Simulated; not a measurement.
# Ir2Li2Sn8, r2SCAN: a self-consistent calculation at fixed positions

Program: an electronic-structure code (development build), plane waves with its own PAW datasets. The cell is strained, with displaced atoms. It was generated, and needn't be a real material.

## Input

Lengths are in Å, energies in eV and positions fractional. Keys for the starting density, mixing and convergence are left out.

```yaml
crystal:
  lattice:
    - [0.030063, 6.650857, 0.078672]
    - [6.621094, 0.030063, -0.052136]
    - [3.370452, 3.272746, -5.668694]
  atoms:
    - { symbol: Ir, position: [0.229115, 0.282178, 0.456754] }
    - { symbol: Ir, position: [0.681094, 0.739926, 0.570495] }
    - { symbol: Li, position: [0.031833, 0.99824, 0.978174] }
    - { symbol: Li, position: [0.447675, 0.43025, 0.028887] }
    - { symbol: Sn, position: [0.722271, 0.483531, 0.262599] }
    - { symbol: Sn, position: [0.518916, 0.01305, 0.29101] }
    - { symbol: Sn, position: [0.005528, 0.16152, 0.275972] }
    - { symbol: Sn, position: [0.201015, 0.764613, 0.257195] }
    - { symbol: Sn, position: [0.804549, 0.308515, 0.699575] }
    - { symbol: Sn, position: [0.009409, 0.766439, 0.68809] }
    - { symbol: Sn, position: [0.426272, 0.985847, 0.773097] }
    - { symbol: Sn, position: [0.315275, 0.524531, 0.691416] }
kpoints:
  mp_grid: { grid: [3, 3, 3], shift: [0.0, 0.5, 0.5] }
magnetization:
  spin_polarized: false
scf:
  occupations: { method: fermi_dirac }
  lower_state_search: "off"
hamiltonian:
  pseudopotentials: { kind: paw }
  xc: r2scan
basis:
  ecutwfc: 500
```

## Result

- Free energy: -72616.4613 eV per cell, -6051.3718 eV per atom (its zero depends on the PAW datasets)
- Energy extrapolated to zero smearing: -72616.4040 eV per cell
- Valence electrons: 152
- k-points at the start of the run: 14
- Spin: not polarised

Electrons near each atom are the smooth valence density's integral over a sphere (radii in Å: Ir 1.40, Li 1.40, Sn 1.40). The spheres may overlap, only waves up to 11 Å⁻¹ are summed, and the values aren't ionic charges.

| Atom | Electrons |
|---|---|
| Ir 1 | 15.95 |
| Ir 2 | 16.22 |
| Li 3 | 2.90 |
| Li 4 | 3.02 |
| Sn 5 | 12.21 |
| Sn 6 | 12.36 |
| Sn 7 | 12.41 |
| Sn 8 | 12.39 |
| Sn 9 | 12.29 |
| Sn 10 | 12.42 |
| Sn 11 | 12.32 |
| Sn 12 | 12.55 |

Long-wave Fourier components of the smooth valence density, as its integral over the cell times exp(-iG·r), in electrons:

| h k l | d, Å | Re | Im |
|---|---|---|---|
| 1 0 0 | 5.799 | -2.10 | -6.86 |
| 0 1 1 | 5.760 | -6.23 | -8.32 |
| 0 1 0 | 5.681 | 0.73 | 2.29 |
| 0 0 1 | 5.680 | -39.2 | 0.46 |
| 1 0 1 | 5.680 | -3.68 | -4.47 |
| 1 1 1 | 4.713 | 4.19 | -2.57 |
| 1 -1 0 | 4.670 | -1.66 | -1.56 |
| 1 -1 -1 | 3.658 | -12.2 | -7.46 |
| 1 1 0 | 3.637 | -5.70 | -10.9 |
| 1 1 2 | 3.617 | -15.8 | -2.51 |
| 1 -1 1 | 3.559 | -15.7 | -10.2 |
| 1 0 -1 | 3.325 | 1.81 | 3.18 |
| 2 0 1 | 3.325 | -5.78 | 8.70 |
| 0 2 1 | 3.310 | 14.3 | -5.47 |

This state isn't known to be the ground state.
